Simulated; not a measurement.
# O8As4Rb4, a composed functional: a self-consistent calculation at fixed positions

Program: an electronic-structure code (development build), plane waves with its own PAW datasets. The cell is strained, with displaced atoms. It was generated, and needn't be a real material.

## Input

Lengths are in Å, energies in eV and positions fractional. Keys for the starting density, mixing and convergence are left out.

```yaml
crystal:
  lattice:
    - [7.496956, 0.133796, 0.185706]
    - [0.142138, 8.014064, -0.178142]
    - [0.137708, -0.124345, 5.506602]
  atoms:
    - { symbol: O, position: [0.270966, 0.046413, 0.240186] }
    - { symbol: O, position: [0.738362, 0.946529, 0.757446] }
    - { symbol: O, position: [0.250943, 0.458647, 0.742967] }
    - { symbol: O, position: [0.74452, 0.545201, 0.254288] }
    - { symbol: As, position: [0.157203, 0.864008, 0.248915] }
    - { symbol: As, position: [0.854248, 0.139981, 0.742583] }
    - { symbol: As, position: [0.1422, 0.632903, 0.740453] }
    - { symbol: As, position: [0.847546, 0.361647, 0.264605] }
    - { symbol: Rb, position: [0.36873, 0.400655, 0.251558] }
    - { symbol: Rb, position: [0.640475, 0.602483, 0.746542] }
    - { symbol: Rb, position: [0.358659, 0.093198, 0.75557] }
    - { symbol: Rb, position: [0.649968, 0.901485, 0.25748] }
    - { symbol: O, position: [0.270162, 0.745222, 0.006905] }
    - { symbol: O, position: [0.74096, 0.258773, 0.494626] }
    - { symbol: O, position: [0.719076, 0.254114, 0.005956] }
    - { symbol: O, position: [0.27076, 0.751711, 0.49697] }
kpoints:
  mp_grid: { grid: [3, 3, 4], shift: [0.0, 0.0, 0.0] }
magnetization:
  spin_polarized: false
scf:
  occupations: { method: fermi_dirac }
  lower_state_search: "off"
hamiltonian:
  pseudopotentials: { kind: paw }
  xc: { exchange: r2scan, correlation: pbe }
basis:
  ecutwfc: 500
```

## Result

- Free energy: -37119.8796 eV per cell, -2319.9925 eV per atom (its zero depends on the PAW datasets)
- Energy extrapolated to zero smearing: -37119.8796 eV per cell
- Valence electrons: 144
- k-points at the start of the run: 19
- Spin: not polarised

Electrons near each atom are the smooth valence density's integral over a sphere (radii in Å: O 0.95, As 1.40, Rb 1.40). The spheres may overlap, only waves up to 11 Å⁻¹ are summed, and the values aren't ionic charges.

| Atom | Electrons |
|---|---|
| O 1 | 5.76 |
| O 2 | 5.68 |
| O 3 | 5.89 |
| O 4 | 5.84 |
| As 5 | 15.24 |
| As 6 | 14.59 |
| As 7 | 15.24 |
| As 8 | 15.59 |
| Rb 9 | 7.48 |
| Rb 10 | 7.48 |
| Rb 11 | 7.48 |
| Rb 12 | 7.48 |
| O 13 | 5.78 |
| O 14 | 5.85 |
| O 15 | 5.71 |
| O 16 | 5.73 |

Long-wave Fourier components of the smooth valence density, as the integral over the cell of the density times exp(-iG·r), in electrons:

| h k l | d, Å | Re | Im |
|---|---|---|---|
| 0 1 0 | 8.004 | -0.68 | 0.25 |
| 1 0 0 | 7.486 | 8.74 | 0.49 |
| 1 1 0 | 5.572 | 33.7 | -1.28 |
| 0 0 1 | 5.497 | -2.51 | -0.86 |
| 1 -1 0 | 5.369 | -35.5 | -0.85 |
| 0 1 -1 | 4.632 | 2.42 | 0.86 |
| 1 0 1 | 4.543 | -1.90 | 0.50 |
| 0 1 1 | 4.437 | 1.25 | -0.06 |
| 1 0 -1 | 4.327 | -2.14 | -3.10 |
| 0 2 0 | 4.002 | -2.73 | 0.90 |
| 1 -1 1 | 3.977 | -28.9 | -0.65 |
| 1 1 1 | 3.925 | -30.4 | -0.95 |
| 1 1 -1 | 3.902 | 28.4 | 3.27 |
| 2 0 0 | 3.743 | -56.7 | 0.74 |

This state isn't known to be the ground state.
